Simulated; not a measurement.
# V2Nb2O8, r2SCAN: a self-consistent calculation at fixed positions

Program: an electronic-structure code (development build), plane waves with its own PAW datasets. The cell is a known structure type with other elements put in, at an estimated volume. It was generated, and needn't be a real material.

## Input

Lengths are in Å, energies in eV and positions fractional. Keys for the starting density, mixing and convergence are left out.

```yaml
crystal:
  lattice:
    - [0.0, 3.80112952, 0.0]
    - [6.14882681, -1.90056526, 0.0]
    - [1.9964089, 0.0, -6.29349096]
  atoms:
    - { symbol: V, position: [0.1947, 0.3894, 0.1998] }
    - { symbol: V, position: [0.8053, 0.6106, 0.8002] }
    - { symbol: Nb, position: [0.1026, 0.2052, 0.7678] }
    - { symbol: Nb, position: [0.8974, 0.7948, 0.2322] }
    - { symbol: O, position: [0.263, 0.526, 0.857] }
    - { symbol: O, position: [0.737, 0.474, 0.143] }
    - { symbol: O, position: [0.36, 0.72, 0.202] }
    - { symbol: O, position: [0.64, 0.28, 0.798] }
    - { symbol: O, position: [0.059, 0.118, 0.133] }
    - { symbol: O, position: [0.941, 0.882, 0.867] }
    - { symbol: O, position: [0.137, 0.274, 0.488] }
    - { symbol: O, position: [0.863, 0.726, 0.512] }
kpoints:
  mp_grid: { grid: [5, 3, 3], shift: [0.5, 0.0, 0.5] }
magnetization:
  spin_polarized: false
scf:
  occupations: { method: fermi_dirac }
  lower_state_search: "off"
hamiltonian:
  pseudopotentials: { kind: paw }
  xc: r2scan
basis:
  ecutwfc: 500
```

## Result

- Free energy: -19520.8465 eV per cell, -1626.7372 eV per atom (its zero depends on the PAW datasets)
- Energy extrapolated to zero smearing: -19520.6318 eV per cell
- Valence electrons: 100
- k-points at the start of the run: 23
- Spin: not polarised

Electrons near each atom are the smooth valence density's integral over a sphere (radii in Å: V 1.40, Nb 1.40, O 0.95). The spheres may overlap, only waves up to 11 Å⁻¹ are summed, and the values aren't ionic charges.

| Atom | Electrons |
|---|---|
| V 1 | 13.23 |
| V 2 | 13.23 |
| Nb 3 | 12.28 |
| Nb 4 | 12.28 |
| O 5 | 5.78 |
| O 6 | 5.78 |
| O 7 | 5.85 |
| O 8 | 5.85 |
| O 9 | 5.85 |
| O 10 | 5.85 |
| O 11 | 5.88 |
| O 12 | 5.88 |

Long-wave Fourier components of the smooth valence density, as the integral over the cell of the density times exp(-iG·r), in electrons:

| h k l | d, Å | Re | Im |
|---|---|---|---|
| 0 0 1 | 6.293 | 16.2 | 0.00 |
| 0 1 0 | 5.861 | -18.0 | 0.00 |
| 0 1 1 | 5.132 | 3.57 | 0.00 |
| 0 1 -1 | 3.760 | -10.6 | 0.00 |
| 1 0 0 | 3.616 | 27.4 | 0.00 |
| 1 -1 0 | 3.616 | 27.4 | 0.00 |
| 1 0 1 | 3.270 | -9.01 | 0.00 |
| 1 -1 -1 | 3.270 | -9.01 | 0.00 |
| 0 1 2 | 3.206 | 3.59 | 0.00 |
| 0 0 2 | 3.147 | -28.7 | 0.00 |
| 0 2 1 | 3.030 | 26.8 | 0.00 |
| 1 0 -1 | 3.016 | 9.81 | 0.00 |
| 1 -1 1 | 3.016 | 9.81 | 0.00 |
| 0 2 0 | 2.930 | -15.7 | 0.00 |

This state isn't known to be the ground state.
